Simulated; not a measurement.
# OGe, r2SCAN: a self-consistent calculation at fixed positions

Program: an electronic-structure code (development build), plane waves with its own PAW datasets. The system is an isolated atom, molecule or cluster in a periodic box.

## Input

Lengths are in Å, energies in eV and positions fractional. Keys for the starting density, mixing and convergence are left out.

```yaml
crystal:
  lattice:
    - [10.452352, 0.0, 0.0]
    - [0.0, 9.955751, 0.0]
    - [0.0, 0.0, 10.504323]
  atoms:
    - { symbol: O, position: [0.025914, 0.79021, 0.593472] }
    - { symbol: Ge, position: [0.828887, 0.733016, 0.521522] }
kpoints:
  mp_grid: { grid: [1, 1, 1], shift: [0.0, 0.0, 0.0] }
magnetization:
  spin_polarized: false
scf:
  occupations: { method: fermi_dirac }
  lower_state_search: "off"
hamiltonian:
  pseudopotentials: { kind: paw }
  xc: r2scan
basis:
  ecutwfc: 500
```

## Result

- Free energy: -4865.4195 eV per cell, -2432.7097 eV per atom (its zero depends on the PAW datasets)
- Energy extrapolated to zero smearing: -4865.4192 eV per cell
- Valence electrons: 20
- k-points at the start of the run: 1
- Spin: not polarised

Electrons near each atom are the smooth valence density's integral over a sphere (radii in Å: O 0.95, Ge 1.40). The spheres may overlap, only waves up to 11 Å⁻¹ are summed, and the values aren't ionic charges.

| Atom | Electrons |
|---|---|
| O 1 | 5.26 |
| Ge 2 | 12.23 |

Long-wave Fourier components of the smooth valence density, as its integral over the cell times exp(-iG·r), in electrons:

| h k l | d, Å | Re | Im |
|---|---|---|---|
| 0 0 1 | 10.504 | -18.1 | 5.23 |
| 1 0 0 | 10.452 | 12.4 | 10.4 |
| 0 1 0 | 9.956 | 0.18 | 18.9 |
| 1 0 1 | 7.409 | -11.9 | -5.98 |
| 1 0 -1 | 7.409 | -9.95 | -14.3 |
| 0 1 1 | 7.226 | -4.84 | -16.6 |
| 0 1 -1 | 7.226 | 4.99 | -17.9 |
| 1 1 0 | 7.209 | -9.13 | 10.3 |
| 1 -1 0 | 7.209 | 10.9 | -13.1 |
| 1 1 1 | 5.944 | 5.52 | -9.21 |
| 1 1 -1 | 5.944 | 12.8 | -8.79 |
| 1 -1 1 | 5.944 | -6.21 | 13.3 |
| 1 -1 -1 | 5.944 | -14.5 | 10.0 |
| 0 0 2 | 5.252 | 13.6 | -8.36 |

This state isn't known to be the ground state.
